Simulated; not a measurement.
# Zn5Yb, a composed functional: a self-consistent calculation at fixed positions

Program: an electronic-structure code (development build), plane waves with its own PAW datasets. The cell is a known structure type with other elements put in, then strained and with its atoms displaced. It was generated, and needn't be a real material.

## Input

Lengths are in Å, energies in eV and positions fractional. Keys for the starting density, mixing and convergence are left out.

```yaml
crystal:
  lattice:
    - [2.645483, 4.668404, -0.012553]
    - [-2.657984, 4.675621, 0.028896]
    - [-0.033178, 0.007553, 4.15069]
  atoms:
    - { symbol: Zn, position: [0.514328, 0.520701, 0.531918] }
    - { symbol: Zn, position: [0.478545, 0.065616, 0.509899] }
    - { symbol: Zn, position: [0.992872, 0.499994, 0.486776] }
    - { symbol: Zn, position: [0.293086, 0.320601, 0.983607] }
    - { symbol: Zn, position: [0.631212, 0.706868, 0.952186] }
    - { symbol: Yb, position: [0.976036, 0.057374, 0.988632] }
kpoints:
  mp_grid: { grid: [4, 4, 4], shift: [0.5, 0.0, 0.0] }
magnetization:
  spin_polarized: false
scf:
  occupations: { method: methfessel_paxton, width: 0.1975 }
  lower_state_search: standard
hamiltonian:
  pseudopotentials: { kind: paw }
  xc: { exchange: r2scan, correlation: pbesol }
basis:
  ecutwfc: 500
```

## Result

- Free energy: -30471.0148 eV per cell, -5078.5025 eV per atom (its zero depends on the PAW datasets)
- Energy extrapolated to zero smearing: -30471.0350 eV per cell
- Valence electrons: 84
- k-points at the start of the run: 32
- Spin: not polarised

Electrons near each atom are the smooth valence density's integral over a sphere (radii in Å: Zn 1.40, Yb 1.40). The spheres may overlap, only waves up to 11 Å⁻¹ are summed, and the values aren't ionic charges.

| Atom | Electrons |
|---|---|
| Zn 1 | 11.46 |
| Zn 2 | 11.55 |
| Zn 3 | 11.51 |
| Zn 4 | 11.56 |
| Zn 5 | 11.50 |
| Yb 6 | 22.03 |

Long-wave Fourier components of the smooth valence density, as its integral over the cell times exp(-iG·r), in electrons:

| h k l | d, Å | Re | Im |
|---|---|---|---|
| 1 1 0 | 4.672 | -3.55 | -6.10 |
| 0 1 0 | 4.617 | 0.62 | -9.23 |
| 1 0 0 | 4.607 | 0.07 | 0.68 |
| 0 0 1 | 4.150 | 9.05 | 7.06 |
| 0 1 1 | 3.111 | 17.6 | -3.80 |
| 1 1 1 | 3.108 | 16.2 | -4.00 |
| 1 0 -1 | 3.102 | 18.2 | 4.03 |
| 1 1 -1 | 3.097 | 12.1 | -6.09 |
| 1 0 1 | 3.065 | 15.6 | -3.46 |
| 0 1 -1 | 3.063 | 19.9 | -2.89 |
| 1 2 0 | 2.689 | 22.1 | 0.89 |
| 2 1 0 | 2.683 | 22.0 | 5.62 |
| 1 -1 0 | 2.651 | 21.2 | 8.25 |
| 2 2 0 | 2.336 | 30.2 | -12.5 |

This state isn't known to be the ground state.
